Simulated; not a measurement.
# HgGeCu2S4, r2SCAN: a self-consistent calculation at fixed positions

Program: an electronic-structure code (development build), plane waves with its own PAW datasets. The cell is a known structure type with other elements put in, at an estimated volume. It was generated, and needn't be a real material.

## Input

Lengths are in Å, energies in eV and positions fractional. Keys for the starting density, mixing and convergence are left out.

```yaml
crystal:
  lattice:
    - [0.0, 5.462006, 0.0]
    - [5.462006, 0.0, 0.0]
    - [2.731003, 2.731003, -5.315369]
  atoms:
    - { symbol: Hg, position: [0.0, 0.0, 0.0] }
    - { symbol: Ge, position: [0.5, 0.5, 0.0] }
    - { symbol: Cu, position: [0.25, 0.75, 0.5] }
    - { symbol: Cu, position: [0.75, 0.25, 0.5] }
    - { symbol: S, position: [0.60342, 0.60342, 0.27356] }
    - { symbol: S, position: [0.39658, 0.87698, 0.72644] }
    - { symbol: S, position: [0.12302, 0.12302, 0.27356] }
    - { symbol: S, position: [0.87698, 0.39658, 0.72644] }
kpoints:
  mp_grid: { grid: [4, 4, 4], shift: [0.0, 0.0, 0.0] }
magnetization:
  spin_polarized: false
scf:
  occupations: { method: fermi_dirac }
  lower_state_search: "off"
hamiltonian:
  pseudopotentials: { kind: paw }
  xc: r2scan
basis:
  ecutwfc: 500
```

## Result

- Free energy: -35019.1841 eV per cell, -4377.3980 eV per atom (its zero depends on the PAW datasets)
- Energy extrapolated to zero smearing: -35019.1760 eV per cell
- Valence electrons: 96
- k-points at the start of the run: 13
- Spin: not polarised

Electrons near each atom are the smooth valence density's integral over a sphere (radii in Å: Hg 1.40, Ge 1.40, Cu 1.40, S 1.32). The spheres may overlap, only waves up to 11 Å⁻¹ are summed, and the values aren't ionic charges.

| Atom | Electrons |
|---|---|
| Hg 1 | 18.75 |
| Ge 2 | 12.97 |
| Cu 3 | 18.87 |
| Cu 4 | 18.87 |
| S 5 | 5.45 |
| S 6 | 5.45 |
| S 7 | 5.45 |
| S 8 | 5.45 |

Long-wave Fourier components of the smooth valence density, as its integral over the cell times exp(-iG·r), in electrons:

| h k l | d, Å | Re | Im |
|---|---|---|---|
| 0 0 1 | 5.315 | -8.32 | 0.00 |
| 0 1 0 | 4.858 | 3.99 | 0.00 |
| 0 1 1 | 4.858 | 3.99 | 0.00 |
| 1 0 0 | 4.858 | 3.99 | 0.00 |
| 1 0 1 | 4.858 | 3.99 | 0.00 |
| 1 1 1 | 3.862 | -6.49 | 0.00 |
| 1 -1 0 | 3.862 | -6.49 | 0.00 |
| 1 1 0 | 3.124 | 52.3 | -11.0 |
| 1 1 2 | 3.124 | 52.3 | 11.0 |
| 1 -1 1 | 3.124 | 52.3 | -11.0 |
| 1 -1 -1 | 3.124 | 52.3 | 11.0 |
| 0 1 2 | 2.973 | 3.49 | 0.00 |
| 0 1 -1 | 2.973 | 3.49 | 0.00 |
| 1 0 2 | 2.973 | 3.49 | 0.00 |

This state isn't known to be the ground state.
